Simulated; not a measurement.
# S6Tl6B2, a composed functional: a self-consistent calculation at fixed positions

Program: an electronic-structure code (development build), plane waves with its own PAW datasets. The cell matches entry 1511323 of the Crystallography Open Database, at 1.026 times its volume per atom.

## Input

Lengths are in Å, energies in eV and positions fractional. Keys for the starting density, mixing and convergence are left out.

```yaml
crystal:
  lattice:
    - [5.490282, 0.0, 0.0]
    - [0.0, 9.781456, 0.0]
    - [-0.954143, 0.0, 6.679063]
  atoms:
    - { symbol: S, position: [0.6772, 0.25, 0.4384] }
    - { symbol: S, position: [0.3228, 0.75, 0.5616] }
    - { symbol: Tl, position: [0.7298, 0.5553, 0.329] }
    - { symbol: Tl, position: [0.2702, 0.0553, 0.671] }
    - { symbol: Tl, position: [0.2702, 0.4447, 0.671] }
    - { symbol: Tl, position: [0.7298, 0.9447, 0.329] }
    - { symbol: B, position: [0.396, 0.25, 0.254] }
    - { symbol: B, position: [0.604, 0.75, 0.746] }
    - { symbol: S, position: [0.2461, 0.0858, 0.1722] }
    - { symbol: S, position: [0.7539, 0.5858, 0.8278] }
    - { symbol: S, position: [0.7539, 0.9142, 0.8278] }
    - { symbol: S, position: [0.2461, 0.4142, 0.1722] }
    - { symbol: Tl, position: [0.8232, 0.25, 0.9746] }
    - { symbol: Tl, position: [0.1768, 0.75, 0.0254] }
kpoints:
  mp_grid: { grid: [4, 2, 3], shift: [0.5, 0.5, 0.0] }
magnetization:
  spin_polarized: false
scf:
  occupations: { method: fermi_dirac }
  lower_state_search: "off"
hamiltonian:
  pseudopotentials: { kind: paw }
  xc: { exchange: { b88: 0.36, rpw86: 0.64 }, correlation: pbe }
basis:
  ecutwfc: 420
```

## Result

- Free energy: -74871.2264 eV per cell, -5347.9447 eV per atom (its zero depends on the PAW datasets)
- Energy extrapolated to zero smearing: -74871.2263 eV per cell
- Valence electrons: 120
- k-points at the start of the run: 6
- Spin: not polarised

Electrons near each atom are the smooth valence density's integral over a sphere (radii in Å: S 1.32, Tl 1.40, B 1.15). The spheres may overlap, only waves up to 11 Å⁻¹ are summed, and the values aren't ionic charges.

| Atom | Electrons |
|---|---|
| S 1 | 5.41 |
| S 2 | 5.41 |
| Tl 3 | 11.15 |
| Tl 4 | 11.15 |
| Tl 5 | 11.15 |
| Tl 6 | 11.15 |
| B 7 | 3.19 |
| B 8 | 3.19 |
| S 9 | 5.42 |
| S 10 | 5.42 |
| S 11 | 5.42 |
| S 12 | 5.42 |
| Tl 13 | 11.15 |
| Tl 14 | 11.15 |

Long-wave Fourier components of the smooth valence density, as the integral over the cell of the density times exp(-iG·r), in electrons:

| h k l | d, Å | Re | Im |
|---|---|---|---|
| 0 0 1 | 6.679 | 0.75 | 0.00 |
| 0 1 1 | 5.516 | -1.02 | 0.00 |
| 0 1 -1 | 5.516 | 1.02 | 0.00 |
| 1 0 0 | 5.435 | -3.40 | 0.00 |
| 0 2 0 | 4.891 | 5.89 | 0.00 |
| 1 1 0 | 4.751 | 0.58 | 0.00 |
| 1 -1 0 | 4.751 | -0.58 | 0.00 |
| 1 0 -1 | 4.542 | -1.49 | 0.00 |
| 1 1 -1 | 4.119 | 7.40 | 0.00 |
| 1 -1 -1 | 4.119 | -7.40 | 0.00 |
| 1 0 1 | 3.951 | 28.0 | 0.00 |
| 0 2 1 | 3.946 | -19.5 | 0.00 |
| 0 2 -1 | 3.946 | -19.5 | 0.00 |
| 1 1 1 | 3.663 | 14.2 | 0.00 |

This state isn't known to be the ground state.
